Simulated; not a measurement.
# V2F4, PBE: a self-consistent calculation at fixed positions

Program: an electronic-structure code (development build), plane waves with its own PAW datasets. The cell is a known structure type with other elements put in, at an estimated volume. It was generated, and needn't be a real material.

## Input

Lengths are in Å, energies in eV and positions fractional. Keys for the starting density, mixing and convergence are left out.

```yaml
crystal:
  lattice:
    - [3.03065014, 0.0, 0.0]
    - [0.0, 2.65679004, 0.0]
    - [0.0, 0.0, 8.74990796]
  atoms:
    - { symbol: V, position: [0.0, 0.5, 0.0] }
    - { symbol: V, position: [0.5, 0.0, 0.5] }
    - { symbol: F, position: [0.173, 0.0, 0.132] }
    - { symbol: F, position: [0.327, 0.5, 0.632] }
    - { symbol: F, position: [0.673, 0.5, 0.368] }
    - { symbol: F, position: [0.827, 0.0, 0.868] }
kpoints:
  mp_grid: { grid: [6, 7, 2], shift: [0.5, 0.0, 0.0] }
magnetization:
  spin_polarized: false
scf:
  occupations: { method: fermi_dirac, width: 0.0201 }
  lower_state_search: "off"
hamiltonian:
  pseudopotentials: { kind: paw }
  xc: pbe
basis:
  ecutwfc: 420
```

## Result

- Free energy: -9057.3779 eV per cell, -1509.5630 eV per atom (its zero depends on the PAW datasets)
- Energy extrapolated to zero smearing: -9057.3698 eV per cell
- Valence electrons: 54
- k-points at the start of the run: 24
- Spin: not polarised

Electrons near each atom are the smooth valence density's integral over a sphere (radii in Å: V 1.40, F 0.96). The spheres may overlap, only waves up to 11 Å⁻¹ are summed, and the values aren't ionic charges.

| Atom | Electrons |
|---|---|
| V 1 | 13.52 |
| V 2 | 13.52 |
| F 3 | 6.81 |
| F 4 | 6.81 |
| F 5 | 6.81 |
| F 6 | 6.81 |

Long-wave Fourier components of the smooth valence density, as its integral over the cell times exp(-iG·r), in electrons:

| h k l | d, Å | Re | Im |
|---|---|---|---|
| 0 0 2 | 4.375 | 18.2 | 0.00 |
| 1 0 1 | 2.864 | 22.6 | 0.00 |
| 1 0 -1 | 2.864 | 22.6 | 0.00 |
| 0 1 1 | 2.542 | -1.46 | 0.00 |
| 0 1 -1 | 2.542 | -1.46 | 0.00 |
| 1 0 2 | 2.491 | -17.2 | 0.00 |
| 1 0 -2 | 2.491 | 17.2 | 0.00 |
| 0 0 4 | 2.188 | -4.10 | 0.00 |
| 1 0 3 | 2.102 | 5.99 | 0.00 |
| 1 0 -3 | 2.102 | 5.99 | 0.00 |
| 1 1 0 | 1.998 | -3.96 | 0.00 |
| 1 -1 0 | 1.998 | -3.96 | 0.00 |
| 0 1 3 | 1.964 | -23.9 | 0.00 |
| 0 1 -3 | 1.964 | -23.9 | 0.00 |

This state isn't known to be the ground state.
